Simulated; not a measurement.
# Bi4O6Sb, PBE: a self-consistent calculation at fixed positions

Program: an electronic-structure code (development build), plane waves with its own PAW datasets. The cell is a crystal's, with a point defect. It was generated, and needn't be a real material.

## Input

Lengths are in Å, energies in eV and positions fractional. Keys for the starting density, mixing and convergence are left out.

```yaml
crystal:
  lattice:
    - [5.938105, 0.063109, -0.089219]
    - [0.063109, 5.830364, -0.020181]
    - [-0.089219, -0.020181, 5.950321]
  atoms:
    - { symbol: Bi, position: [0.492979, 0.500329, 0.490841] }
    - { symbol: Bi, position: [0.514314, 0.044491, 0.987626] }
    - { symbol: Bi, position: [0.016787, 0.937161, 0.47374] }
    - { symbol: Bi, position: [0.991517, 0.488581, 0.006513] }
    - { symbol: O, position: [0.25416, 0.786054, 0.753062] }
    - { symbol: O, position: [0.238623, 0.730013, 0.239579] }
    - { symbol: O, position: [0.736277, 0.235961, 0.734881] }
    - { symbol: O, position: [0.271309, 0.218613, 0.772622] }
    - { symbol: O, position: [0.795314, 0.232924, 0.251925] }
    - { symbol: O, position: [0.751359, 0.735529, 0.268028] }
    - { symbol: Sb, position: [0.043296, 0.975702, 0.045151] }
kpoints:
  mp_grid: { grid: [3, 3, 3], shift: [0.0, 0.0, 0.5] }
magnetization:
  spin_polarized: false
scf:
  occupations: { method: gaussian, width: 0.0156 }
  lower_state_search: "off"
hamiltonian:
  pseudopotentials: { kind: paw }
  xc: pbe
basis:
  ecutwfc: 420
```

## Result

- Free energy: -59465.0786 eV per cell, -5405.9162 eV per atom (its zero depends on the PAW datasets)
- Energy extrapolated to zero smearing: -59465.0782 eV per cell
- Valence electrons: 111
- k-points at the start of the run: 14
- Spin: not polarised

Electrons near each atom are the smooth valence density's integral over a sphere (radii in Å: Bi 1.40, O 0.95, Sb 1.40). The spheres may overlap, only waves up to 11 Å⁻¹ are summed, and the values aren't ionic charges.

| Atom | Electrons |
|---|---|
| Bi 1 | 12.47 |
| Bi 2 | 12.73 |
| Bi 3 | 12.79 |
| Bi 4 | 12.60 |
| O 5 | 5.54 |
| O 6 | 5.64 |
| O 7 | 5.49 |
| O 8 | 5.56 |
| O 9 | 5.53 |
| O 10 | 5.54 |
| Sb 11 | 13.27 |

Long-wave Fourier components of the smooth valence density, as its integral over the cell times exp(-iG·r), in electrons:

| h k l | d, Å | Re | Im |
|---|---|---|---|
| 0 0 1 | 5.948 | 12.4 | -5.79 |
| 1 0 0 | 5.935 | 12.8 | -3.60 |
| 0 1 0 | 5.829 | 13.4 | 2.26 |
| 1 0 -1 | 4.266 | 1.18 | 6.30 |
| 1 1 0 | 4.204 | 21.3 | 3.44 |
| 0 1 -1 | 4.177 | -0.61 | -6.48 |
| 0 1 1 | 4.150 | 22.6 | -5.75 |
| 1 0 1 | 4.140 | 19.4 | -10.6 |
| 1 -1 0 | 4.115 | -1.29 | -11.5 |
| 1 1 -1 | 3.475 | -25.8 | 3.03 |
| 1 -1 -1 | 3.410 | -27.7 | 3.38 |
| 1 1 1 | 3.392 | -25.0 | -6.69 |
| 1 -1 1 | 3.359 | -22.4 | -6.73 |
| 0 0 2 | 2.974 | 11.4 | 0.34 |

This state isn't known to be the ground state.
